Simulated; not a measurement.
# Ge2, r2SCAN: a self-consistent calculation at fixed positions

Program: an electronic-structure code (development build), plane waves with its own PAW datasets. The system is an isolated atom, molecule or cluster in a periodic box.

## Input

Lengths are in Å, energies in eV and positions fractional. Keys for the starting density, mixing and convergence are left out.

```yaml
crystal:
  lattice:
    - [10.160392, 0.0, 0.0]
    - [0.0, 12.671474, 0.0]
    - [0.0, 0.0, 10.238901]
  atoms:
    - { symbol: Ge, position: [0.502192607, 0.402543629, 0.525127034], spin: 2.0 }
    - { symbol: Ge, position: [0.497807393, 0.597456371, 0.474872966] }
kpoints:
  mp_grid: { grid: [1, 1, 1], shift: [0.0, 0.0, 0.0] }
magnetization:
  spin_polarized: true
scf:
  occupations: { method: fermi_dirac }
hamiltonian:
  pseudopotentials: { kind: paw }
  xc: r2scan
basis:
  ecutwfc: 500
```

## Result

- Free energy: -8601.0111 eV per cell, -4300.5056 eV per atom (its zero depends on the PAW datasets)
- Energy extrapolated to zero smearing: -8601.0058 eV per cell
- Valence electrons: 28
- k-points at the start of the run: 1
- Spin: collinear
- Total spin moment of the cell: about 2.0 μB

Electrons near each atom are the smooth valence density's integral over a sphere (radii in Å: Ge 1.40). The spheres may overlap, only waves up to 11 Å⁻¹ are summed, and the values aren't ionic charges. The spin moments are the program's own, from other spheres that don't overlap.

| Atom | Electrons | Spin moment, μB |
|---|---|---|
| Ge 1 | 12.51 | 0.29 |
| Ge 2 | 12.51 | 0.29 |

Long-wave Fourier components of the smooth valence density, as its integral over the cell times exp(-iG·r), in electrons:

| h k l | d, Å | Re | Im |
|---|---|---|---|
| 0 1 0 | 12.671 | -22.2 | 0.00 |
| 0 0 1 | 10.239 | -26.5 | 0.00 |
| 1 0 0 | 10.160 | -26.9 | 0.00 |
| 0 1 1 | 7.964 | 23.5 | 0.00 |
| 0 1 -1 | 7.964 | 18.7 | 0.00 |
| 1 1 0 | 7.927 | 21.5 | 0.00 |
| 1 -1 0 | 7.927 | 21.1 | 0.00 |
| 1 0 1 | 7.212 | 25.4 | 0.00 |
| 1 0 -1 | 7.212 | 25.6 | 0.00 |
| 0 2 0 | 6.336 | 8.47 | 0.00 |
| 1 1 1 | 6.268 | -22.8 | 0.00 |
| 1 1 -1 | 6.268 | -18.2 | 0.00 |
| 1 -1 1 | 6.268 | -17.7 | 0.00 |
| 1 -1 -1 | 6.268 | -22.5 | 0.00 |

This state isn't known to be the ground state.
